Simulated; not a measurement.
# HgSnCu2S4, RPBE: a self-consistent calculation at fixed positions

Program: an electronic-structure code (development build), plane waves with its own PAW datasets. The cell is strained, with displaced atoms. It was generated, and needn't be a real material.

## Input

Lengths are in Å, energies in eV and positions fractional. Keys for the starting density, mixing and convergence are left out.

```yaml
crystal:
  lattice:
    - [-0.00048, 5.375056, -0.015625]
    - [5.368656, -0.00048, 0.006618]
    - [2.677647, 2.702493, -5.246603]
  atoms:
    - { symbol: Hg, position: [0.979172, 0.005925, 0.975503] }
    - { symbol: Sn, position: [0.441172, 0.483521, 0.026705] }
    - { symbol: Cu, position: [0.228839, 0.734701, 0.529884], spin: 1, spin_axis: [-0.66958, 0.67285, -0.31454] }
    - { symbol: Cu, position: [0.769588, 0.279428, 0.475385], spin: 1, spin_axis: [-0.45767, -0.87876, -0.13533] }
    - { symbol: S, position: [0.613957, 0.595224, 0.259988] }
    - { symbol: S, position: [0.371081, 0.862965, 0.727041] }
    - { symbol: S, position: [0.13956, 0.14545, 0.263073] }
    - { symbol: S, position: [0.919267, 0.395258, 0.689095] }
kpoints:
  mp_grid: { grid: [4, 4, 4], shift: [0.5, 0.5, 0.0] }
magnetization:
  noncollinear: true
  spin_orbit: false
scf:
  occupations: { method: cold, width: 0.0568 }
hamiltonian:
  pseudopotentials: { kind: paw }
  xc: rpbe
basis:
  ecutwfc: 420
```

## Result

- Free energy: -36741.7418 eV per cell, -4592.7177 eV per atom (its zero depends on the PAW datasets)
- Energy extrapolated to zero smearing: -36741.7418 eV per cell
- Valence electrons: 96
- k-points at the start of the run: 32
- Spin: spinor wavefunctions, with every site's spin moment under 0.01 μB

Electrons near each atom are the smooth valence density's integral over a sphere (radii in Å: Hg 1.40, Sn 1.40, Cu 1.40, S 1.32). The spheres may overlap, only waves up to 11 Å⁻¹ are summed, and the values aren't ionic charges.

| Atom | Electrons |
|---|---|
| Hg 1 | 18.86 |
| Sn 2 | 12.88 |
| Cu 3 | 19.22 |
| Cu 4 | 19.07 |
| S 5 | 5.66 |
| S 6 | 5.73 |
| S 7 | 5.95 |
| S 8 | 5.79 |

Long-wave Fourier components of the smooth valence density, as its integral over the cell times exp(-iG·r), in electrons:

| h k l | d, Å | Re | Im |
|---|---|---|---|
| 0 0 1 | 5.242 | -9.24 | 0.95 |
| 1 0 1 | 4.794 | 6.16 | 3.24 |
| 0 1 0 | 4.783 | -0.81 | -1.90 |
| 0 1 1 | 4.774 | 3.43 | 3.84 |
| 1 0 0 | 4.772 | 10.7 | -3.27 |
| 1 -1 0 | 3.799 | -8.12 | 3.84 |
| 1 1 1 | 3.798 | -8.24 | 9.44 |
| 1 -1 1 | 3.085 | 49.6 | -5.23 |
| 1 1 2 | 3.079 | 47.9 | 14.4 |
| 1 1 0 | 3.072 | 47.6 | -6.84 |
| 1 -1 -1 | 3.067 | 51.0 | 16.1 |
| 1 0 2 | 2.938 | -2.14 | 5.28 |
| 0 1 -1 | 2.932 | 15.0 | -4.65 |
| 0 1 2 | 2.925 | 9.84 | 5.42 |

This state isn't known to be the ground state.
